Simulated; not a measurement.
# Sm3Pd3Hg3, PBE +U: a self-consistent calculation at fixed positions

Program: an electronic-structure code (development build), plane waves with its own PAW datasets. The cell is strained, with displaced atoms. It was generated, and needn't be a real material.

## Input

Lengths are in Å, energies in eV and positions fractional. Keys for the starting density, mixing and convergence are left out.

```yaml
crystal:
  lattice:
    - [3.756628, 6.286612, 0.073817]
    - [-3.706828, 6.25786, 0.046257]
    - [0.013778, 0.034658, 3.788102]
  atoms:
    - { symbol: Sm, position: [0.60035, 0.39546, 0.496391], spin: 5.0 }
    - { symbol: Sm, position: [0.400689, 0.000414, 0.486725], spin: 5.0 }
    - { symbol: Sm, position: [0.998219, 0.605164, 0.504582], spin: 5.0 }
    - { symbol: Pd, position: [0.007066, 0.985662, 0.503889], spin: 1.0 }
    - { symbol: Pd, position: [0.349008, 0.332742, 0.996666], spin: 1.0 }
    - { symbol: Pd, position: [0.665633, 0.661672, 0.012987], spin: 1.0 }
    - { symbol: Hg, position: [0.261136, 0.733005, 0.988862] }
    - { symbol: Hg, position: [0.741061, 0.995446, 0.010824] }
    - { symbol: Hg, position: [0.006246, 0.257529, 0.00484] }
kpoints:
  mp_grid: { grid: [3, 3, 5], shift: [0.5, 0.5, 0.0] }
magnetization:
  spin_polarized: true
scf:
  occupations: { method: gaussian, width: 0.2923 }
hamiltonian:
  pseudopotentials: { kind: paw }
  xc: pbe
  hubbard:
    projectors: all-electron-ortho-atomic
    sites:
      - { species: Pd, l: d, u_eff: 1.09 }
      - { species: Sm, l: f, u_eff: 3.21 }
basis:
  ecutwfc: 420
```

## Result

- Free energy: -87093.8424 eV per cell, -9677.0936 eV per atom (its zero depends on the PAW datasets)
- Energy extrapolated to zero smearing: -87093.6945 eV per cell
- Valence electrons: 162
- k-points at the start of the run: 23
- Spin: collinear
- Total spin moment of the cell: about 17.8 μB

Electrons near each atom are the smooth valence density's integral over a sphere (radii in Å: Sm 1.40, Pd 1.40, Hg 1.40). The spheres may overlap, only waves up to 11 Å⁻¹ are summed, and the values aren't ionic charges. The spin moments are the program's own, from other spheres that don't overlap.

| Atom | Electrons | Spin moment, μB |
|---|---|---|
| Sm 1 | 13.94 | 5.60 |
| Sm 2 | 13.92 | 5.66 |
| Sm 3 | 13.93 | 5.62 |
| Pd 4 | 17.59 | -0.01 |
| Pd 5 | 17.55 | -0.03 |
| Pd 6 | 17.52 | -0.03 |
| Hg 7 | 18.86 | 0.01 |
| Hg 8 | 18.85 | 0.01 |
| Hg 9 | 18.79 | 0.01 |

Long-wave Fourier components of the smooth valence density, as its integral over the cell times exp(-iG·r), in electrons:

| h k l | d, Å | Re | Im |
|---|---|---|---|
| 1 0 0 | 6.436 | 5.66 | -0.36 |
| 0 1 0 | 6.392 | 6.69 | 1.61 |
| 1 1 0 | 6.271 | 8.31 | 2.47 |
| 0 0 1 | 3.788 | 25.8 | -1.74 |
| 1 -1 0 | 3.732 | 11.7 | 5.37 |
| 2 1 0 | 3.660 | 9.76 | -10.8 |
| 1 2 0 | 3.636 | 8.10 | 9.42 |
| 1 0 1 | 3.287 | -5.95 | 1.82 |
| 1 1 1 | 3.269 | -7.99 | 1.69 |
| 0 1 1 | 3.263 | -8.93 | -2.23 |
| 0 1 -1 | 3.254 | -7.83 | 0.01 |
| 1 0 -1 | 3.242 | -11.1 | -0.85 |
| 2 0 0 | 3.218 | 4.48 | -0.68 |
| 1 1 -1 | 3.216 | -5.35 | -2.15 |

This state isn't known to be the ground state. An open f shell has many self-consistent states, and a run often ends in a higher one.
